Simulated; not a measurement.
# Pd7Ga4Ir3, r2SCAN: a self-consistent calculation at fixed positions

Program: an electronic-structure code (development build), plane waves with its own PAW datasets. The cell is a known structure type with other elements put in, at an estimated volume. It was generated, and needn't be a real material.

## Input

Lengths are in Å, energies in eV and positions fractional. Keys for the starting density, mixing and convergence are left out.

```yaml
crystal:
  lattice:
    - [5.803591, 3.350702, 1.76123]
    - [-5.803591, 3.350702, 1.76123]
    - [0.0, -6.701414, 1.76123]
  atoms:
    - { symbol: Pd, position: [0.54, 0.54, 0.54] }
    - { symbol: Ga, position: [0.467, 0.648, 0.879] }
    - { symbol: Ga, position: [0.879, 0.467, 0.648] }
    - { symbol: Ga, position: [0.648, 0.879, 0.467] }
    - { symbol: Ga, position: [0.056, 0.056, 0.056] }
    - { symbol: Pd, position: [0.851, 0.592, 0.028] }
    - { symbol: Pd, position: [0.028, 0.851, 0.592] }
    - { symbol: Pd, position: [0.592, 0.028, 0.851] }
    - { symbol: Ir, position: [0.539, 0.371, 0.097] }
    - { symbol: Ir, position: [0.097, 0.539, 0.371] }
    - { symbol: Ir, position: [0.371, 0.097, 0.539] }
    - { symbol: Pd, position: [0.136, 0.383, 0.974] }
    - { symbol: Pd, position: [0.974, 0.136, 0.383] }
    - { symbol: Pd, position: [0.383, 0.974, 0.136] }
kpoints:
  mp_grid: { grid: [4, 4, 4], shift: [0.0, 0.0, 0.0] }
magnetization:
  spin_polarized: false
scf:
  occupations: { method: fermi_dirac, width: 0.0338 }
  lower_state_search: "off"
hamiltonian:
  pseudopotentials: { kind: paw }
  xc: r2scan
basis:
  ecutwfc: 500
```

## Result

- Free energy: -99908.8723 eV per cell, -7136.3480 eV per atom (its zero depends on the PAW datasets)
- Energy extrapolated to zero smearing: -99908.8536 eV per cell
- Valence electrons: 229
- k-points at the start of the run: 14
- Spin: not polarised

Electrons near each atom are the smooth valence density's integral over a sphere (radii in Å: Pd 1.40, Ga 1.40, Ir 1.40). The spheres may overlap, only waves up to 11 Å⁻¹ are summed, and the values aren't ionic charges.

| Atom | Electrons |
|---|---|
| Pd 1 | 17.60 |
| Ga 2 | 12.19 |
| Ga 3 | 12.19 |
| Ga 4 | 12.19 |
| Ga 5 | 12.35 |
| Pd 6 | 17.65 |
| Pd 7 | 17.65 |
| Pd 8 | 17.65 |
| Ir 9 | 16.10 |
| Ir 10 | 16.10 |
| Ir 11 | 16.10 |
| Pd 12 | 17.48 |
| Pd 13 | 17.48 |
| Pd 14 | 17.48 |

Long-wave Fourier components of the smooth valence density, as its integral over the cell times exp(-iG·r), in electrons:

| h k l | d, Å | Re | Im |
|---|---|---|---|
| 0 1 -1 | 5.804 | 1.99 | -9.16 |
| 1 0 -1 | 5.804 | 1.99 | 9.16 |
| 1 -1 0 | 5.804 | 1.99 | -9.16 |
| 0 0 1 | 4.677 | -0.38 | -1.56 |
| 0 1 0 | 4.677 | -0.38 | -1.56 |
| 1 0 0 | 4.677 | -0.38 | -1.56 |
| 1 1 -1 | 3.642 | -7.75 | -2.76 |
| 1 -1 1 | 3.642 | -7.75 | -2.76 |
| 1 -1 -1 | 3.642 | -7.75 | 2.76 |
| 1 1 -2 | 3.351 | 4.69 | 3.80 |
| 2 -1 -1 | 3.351 | 4.69 | -3.80 |
| 1 -2 1 | 3.351 | 4.69 | 3.80 |
| 0 2 -1 | 3.085 | 5.85 | 5.07 |
| 2 0 -1 | 3.085 | -10.8 | -0.90 |

This state isn't known to be the ground state.
